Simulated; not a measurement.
# Sn4Pd4Gd4, PBE: a self-consistent calculation at fixed positions

Program: an electronic-structure code (development build), plane waves with its own PAW datasets. The cell is disordered. It was generated, and needn't be a real material.

## Input

Lengths are in Å, energies in eV and positions fractional. Keys for the starting density, mixing and convergence are left out.

```yaml
crystal:
  lattice:
    - [7.068386, -0.95412, 0.234852]
    - [0.984809, 6.420473, -3.63275]
    - [0.56086, 0.735592, 5.303151]
  atoms:
    - { symbol: Sn, position: [0.417863, 0.664666, 0.792188] }
    - { symbol: Sn, position: [0.932111, 0.637845, 0.718145] }
    - { symbol: Sn, position: [0.297333, 0.940663, 0.392376] }
    - { symbol: Sn, position: [0.503227, 0.631722, 0.29846] }
    - { symbol: Pd, position: [0.890567, 0.803549, 0.375864] }
    - { symbol: Pd, position: [0.771789, 0.42081, 0.959326] }
    - { symbol: Pd, position: [0.093106, 0.254956, 0.427395] }
    - { symbol: Pd, position: [0.651654, 0.8744, 0.091657] }
    - { symbol: Gd, position: [0.159287, 0.477879, 0.075572] }
    - { symbol: Gd, position: [0.483701, 0.132183, 0.866085] }
    - { symbol: Gd, position: [0.66751, 0.308594, 0.422173] }
    - { symbol: Gd, position: [0.96938, 0.060778, 0.901155] }
kpoints:
  mp_grid: { grid: [3, 3, 4], shift: [0.0, 0.0, 0.5] }
magnetization:
  spin_polarized: false
scf:
  occupations: { method: fermi_dirac }
  lower_state_search: "off"
hamiltonian:
  pseudopotentials: { kind: paw }
  xc: pbe
basis:
  ecutwfc: 420
```

## Result

- Free energy: -89292.5838 eV per cell, -7441.0487 eV per atom (its zero depends on the PAW datasets)
- Energy extrapolated to zero smearing: -89290.9553 eV per cell
- Valence electrons: 200
- k-points at the start of the run: 18
- Spin: not polarised

Electrons near each atom are the smooth valence density's integral over a sphere (radii in Å: Sn 1.40, Pd 1.40, Gd 1.40). The spheres may overlap, only waves up to 11 Å⁻¹ are summed, and the values aren't ionic charges.

| Atom | Electrons |
|---|---|
| Sn 1 | 12.49 |
| Sn 2 | 12.43 |
| Sn 3 | 12.43 |
| Sn 4 | 12.70 |
| Pd 5 | 17.30 |
| Pd 6 | 17.52 |
| Pd 7 | 17.24 |
| Pd 8 | 17.56 |
| Gd 9 | 16.03 |
| Gd 10 | 15.97 |
| Gd 11 | 16.00 |
| Gd 12 | 15.96 |

Long-wave Fourier components of the smooth valence density, as its integral over the cell times exp(-iG·r), in electrons:

| h k l | d, Å | Re | Im |
|---|---|---|---|
| 1 0 0 | 7.080 | 4.22 | 20.4 |
| 0 1 0 | 6.967 | -5.17 | 1.93 |
| 1 1 0 | 5.078 | -7.60 | -10.3 |
| 0 0 1 | 5.005 | 13.0 | -12.1 |
| 0 1 -1 | 4.978 | -11.5 | -0.13 |
| 1 -1 0 | 4.861 | 0.98 | 5.70 |
| 1 0 1 | 4.351 | -8.29 | 12.6 |
| 1 -1 1 | 4.263 | 5.04 | 8.79 |
| 1 1 -1 | 3.904 | -5.62 | 2.36 |
| 1 0 -1 | 3.865 | -8.54 | 8.72 |
| 2 0 0 | 3.540 | 14.9 | -2.42 |
| 0 1 1 | 3.520 | 3.27 | -1.21 |
| 0 2 -1 | 3.492 | 2.86 | -14.7 |
| 0 2 0 | 3.484 | -5.87 | 3.99 |

This state isn't known to be the ground state.
